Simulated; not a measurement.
# Mo6Os2, PBE: a self-consistent calculation at fixed positions

Program: an electronic-structure code (development build), plane waves with its own PAW datasets. The cell is strained, with displaced atoms. It was generated, and needn't be a real material.

## Input

Lengths are in Å, energies in eV and positions fractional. Keys for the starting density, mixing and convergence are left out.

```yaml
crystal:
  lattice:
    - [5.0654, 0.019172, -0.018527]
    - [0.019172, 5.102164, -0.043014]
    - [-0.018527, -0.043014, 5.06262]
  atoms:
    - { symbol: Mo, position: [0.23229, 0.00215, 0.563793] }
    - { symbol: Mo, position: [0.501632, 0.750608, 0.011808] }
    - { symbol: Mo, position: [0.770241, 0.994156, 0.546362] }
    - { symbol: Mo, position: [0.495058, 0.234512, 0.967163] }
    - { symbol: Mo, position: [0.953195, 0.479904, 0.794137] }
    - { symbol: Mo, position: [0.993284, 0.552241, 0.267684] }
    - { symbol: Os, position: [0.039175, 0.014645, 0.01392] }
    - { symbol: Os, position: [0.414798, 0.536066, 0.469103] }
kpoints:
  mp_grid: { grid: [4, 4, 4], shift: [0.0, 0.0, 0.5] }
magnetization:
  spin_polarized: false
scf:
  occupations: { method: fermi_dirac }
  lower_state_search: "off"
hamiltonian:
  pseudopotentials: { kind: paw }
  xc: pbe
basis:
  ecutwfc: 420
```

## Result

- Free energy: -52502.5653 eV per cell, -6562.8207 eV per atom (its zero depends on the PAW datasets)
- Energy extrapolated to zero smearing: -52502.4444 eV per cell
- Valence electrons: 116
- k-points at the start of the run: 32
- Spin: not polarised

Electrons near each atom are the smooth valence density's integral over a sphere (radii in Å: Mo 1.40, Os 1.40). The spheres may overlap, only waves up to 11 Å⁻¹ are summed, and the values aren't ionic charges.

| Atom | Electrons |
|---|---|
| Mo 1 | 13.08 |
| Mo 2 | 12.84 |
| Mo 3 | 12.84 |
| Mo 4 | 12.86 |
| Mo 5 | 12.83 |
| Mo 6 | 12.98 |
| Os 7 | 15.08 |
| Os 8 | 15.01 |

Long-wave Fourier components of the smooth valence density, as its integral over the cell times exp(-iG·r), in electrons:

| h k l | d, Å | Re | Im |
|---|---|---|---|
| 0 1 0 | 5.101 | 2.10 | 4.25 |
| 1 0 0 | 5.065 | 3.61 | -6.33 |
| 0 0 1 | 5.062 | 3.11 | 5.06 |
| 0 1 -1 | 3.624 | -3.89 | -11.4 |
| 1 1 0 | 3.608 | 3.63 | -1.50 |
| 1 0 -1 | 3.594 | 3.09 | 3.19 |
| 1 -1 0 | 3.581 | 2.86 | 0.89 |
| 1 0 1 | 3.568 | -1.83 | 2.68 |
| 0 1 1 | 3.563 | 9.90 | 3.35 |
| 1 1 -1 | 2.962 | -7.65 | -5.75 |
| 1 -1 1 | 2.933 | 1.14 | -9.05 |
| 1 1 1 | 2.914 | 0.52 | -8.60 |
| 1 -1 -1 | 2.914 | -3.82 | -5.97 |
| 0 2 0 | 2.551 | 25.5 | -7.87 |

This state isn't known to be the ground state.
